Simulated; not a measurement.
# Sb4Cu2Pr2Ni, PBEsol: a self-consistent calculation at fixed positions

Program: an electronic-structure code (development build), plane waves with its own PAW datasets. The cell is a crystal's, with a point defect. It was generated, and needn't be a real material.

## Input

Lengths are in Å, energies in eV and positions fractional. Keys for the starting density, mixing and convergence are left out.

```yaml
crystal:
  lattice:
    - [4.435731, -0.059339, -0.101738]
    - [-0.059339, 4.272661, 0.013023]
    - [-0.240167, 0.030742, 10.131537]
  atoms:
    - { symbol: Sb, position: [0.261903, 0.235468, 0.658735] }
    - { symbol: Sb, position: [0.753368, 0.74818, 0.341865] }
    - { symbol: Cu, position: [0.743628, 0.249348, 0.9998] }
    - { symbol: Cu, position: [0.241404, 0.751488, 0.001441] }
    - { symbol: Pr, position: [0.243781, 0.259899, 0.248288] }
    - { symbol: Pr, position: [0.753711, 0.751066, 0.746536] }
    - { symbol: Sb, position: [0.749646, 0.250028, 0.496772] }
    - { symbol: Sb, position: [0.253217, 0.749016, 0.500921] }
    - { symbol: Ni, position: [0.843338, 0.797052, 0.083703] }
kpoints:
  mp_grid: { grid: [4, 4, 2], shift: [0.5, 0.0, 0.0] }
magnetization:
  spin_polarized: false
scf:
  occupations: { method: methfessel_paxton, width: 0.0149 }
  lower_state_search: "off"
hamiltonian:
  pseudopotentials: { kind: paw }
  xc: pbesol
basis:
  ecutwfc: 420
```

## Result

- Free energy: -58291.4467 eV per cell, -6476.8274 eV per atom (its zero depends on the PAW datasets)
- Energy extrapolated to zero smearing: -58291.4465 eV per cell
- Valence electrons: 142
- k-points at the start of the run: 16
- Spin: not polarised

Electrons near each atom are the smooth valence density's integral over a sphere (radii in Å: Sb 1.40, Cu 1.40, Pr 1.40, Ni 1.38). The spheres may overlap, only waves up to 11 Å⁻¹ are summed, and the values aren't ionic charges.

| Atom | Electrons |
|---|---|
| Sb 1 | 13.46 |
| Sb 2 | 13.52 |
| Cu 3 | 18.47 |
| Cu 4 | 18.64 |
| Pr 5 | 10.47 |
| Pr 6 | 10.46 |
| Sb 7 | 13.55 |
| Sb 8 | 13.55 |
| Ni 9 | 18.01 |

Long-wave Fourier components of the smooth valence density, as its integral over the cell times exp(-iG·r), in electrons:

| h k l | d, Å | Re | Im |
|---|---|---|---|
| 0 0 1 | 10.123 | 8.32 | -9.11 |
| 0 0 2 | 5.062 | 38.0 | -14.6 |
| 1 0 0 | 4.431 | 8.60 | 13.1 |
| 0 1 0 | 4.271 | 5.15 | 14.9 |
| 1 0 -1 | 4.130 | -0.83 | 16.1 |
| 1 0 1 | 3.991 | 17.3 | 5.39 |
| 0 1 1 | 3.943 | 13.5 | 11.5 |
| 0 1 -1 | 3.928 | -6.22 | 13.0 |
| 1 0 -2 | 3.413 | 11.7 | 12.1 |
| 0 0 3 | 3.374 | 30.7 | -15.2 |
| 0 1 2 | 3.273 | -2.17 | 2.27 |
| 1 0 2 | 3.260 | -3.80 | -0.10 |
| 0 1 -2 | 3.256 | 6.57 | 11.2 |
| 1 -1 0 | 3.118 | -4.67 | -6.54 |

This state isn't known to be the ground state.
